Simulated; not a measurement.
# Cl2O8Cu4As2, a composed functional: a self-consistent calculation at fixed positions

Program: an electronic-structure code (development build), plane waves with its own PAW datasets. The cell is strained, with displaced atoms. It was generated, and needn't be a real material.

## Input

Lengths are in Å, energies in eV and positions fractional. Keys for the starting density, mixing and convergence are left out.

```yaml
crystal:
  lattice:
    - [6.990219, 0.191262, -0.153866]
    - [0.183252, 6.290639, 0.021049]
    - [-0.208186, 0.013063, 4.896448]
  atoms:
    - { symbol: Cl, position: [0.243703, 0.239356, 0.85748] }
    - { symbol: Cl, position: [0.760677, 0.746667, 0.150855] }
    - { symbol: O, position: [0.201997, 0.540309, 0.315637] }
    - { symbol: O, position: [0.805842, 0.023857, 0.67975] }
    - { symbol: O, position: [0.806631, 0.436237, 0.709177] }
    - { symbol: O, position: [0.193333, 0.960293, 0.313581] }
    - { symbol: Cu, position: [0.009048, 0.990534, 0.981582] }
    - { symbol: Cu, position: [0.002688, 0.482547, 0.990969] }
    - { symbol: O, position: [0.453389, 0.743803, 0.672595] }
    - { symbol: O, position: [0.537825, 0.266948, 0.339574] }
    - { symbol: O, position: [0.048957, 0.73699, 0.762025] }
    - { symbol: O, position: [0.919364, 0.258263, 0.232784] }
    - { symbol: Cu, position: [0.284977, 0.241334, 0.346917] }
    - { symbol: Cu, position: [0.740566, 0.748968, 0.636851] }
    - { symbol: As, position: [0.260172, 0.752635, 0.523756] }
    - { symbol: As, position: [0.754127, 0.228499, 0.487137] }
kpoints:
  mp_grid: { grid: [3, 3, 4], shift: [0.5, 0.0, 0.0] }
magnetization:
  spin_polarized: false
scf:
  occupations: { method: fermi_dirac }
  lower_state_search: "off"
hamiltonian:
  pseudopotentials: { kind: paw }
  xc: { exchange: rpw86, correlation: lda }
basis:
  ecutwfc: 420
```

## Result

- Free energy: -43456.6960 eV per cell, -2716.0435 eV per atom (its zero depends on the PAW datasets)
- Energy extrapolated to zero smearing: -43456.4948 eV per cell
- Valence electrons: 168
- k-points at the start of the run: 19
- Spin: not polarised

Electrons near each atom are the smooth valence density's integral over a sphere (radii in Å: Cl 1.28, O 0.95, Cu 1.40, As 1.40). The spheres may overlap, only waves up to 11 Å⁻¹ are summed, and the values aren't ionic charges.

| Atom | Electrons |
|---|---|
| Cl 1 | 6.36 |
| Cl 2 | 6.32 |
| O 3 | 5.80 |
| O 4 | 5.99 |
| O 5 | 5.80 |
| O 6 | 5.86 |
| Cu 7 | 18.81 |
| Cu 8 | 18.93 |
| O 9 | 6.05 |
| O 10 | 5.88 |
| O 11 | 5.70 |
| O 12 | 5.76 |
| Cu 13 | 19.17 |
| Cu 14 | 18.92 |
| As 15 | 16.92 |
| As 16 | 16.83 |

Long-wave Fourier components of the smooth valence density, as its integral over the cell times exp(-iG·r), in electrons:

| h k l | d, Å | Re | Im |
|---|---|---|---|
| 1 0 0 | 6.969 | 37.7 | -0.23 |
| 0 1 0 | 6.283 | 1.91 | -0.95 |
| 0 0 1 | 4.891 | -17.2 | 2.84 |
| 1 1 0 | 4.804 | -6.70 | 0.84 |
| 1 -1 0 | 4.540 | 7.37 | -1.54 |
| 1 0 -1 | 4.131 | 65.0 | -7.45 |
| 1 0 1 | 3.887 | 12.0 | 2.98 |
| 0 1 1 | 3.875 | -36.6 | -1.81 |
| 0 1 -1 | 3.844 | 31.5 | -2.80 |
| 1 1 -1 | 3.494 | -15.0 | -5.57 |
| 2 0 0 | 3.484 | -28.1 | 6.73 |
| 1 -1 -1 | 3.410 | 14.4 | -0.14 |
| 1 1 1 | 3.364 | -6.17 | -2.46 |
| 1 -1 1 | 3.250 | 3.34 | -1.57 |

This state isn't known to be the ground state.
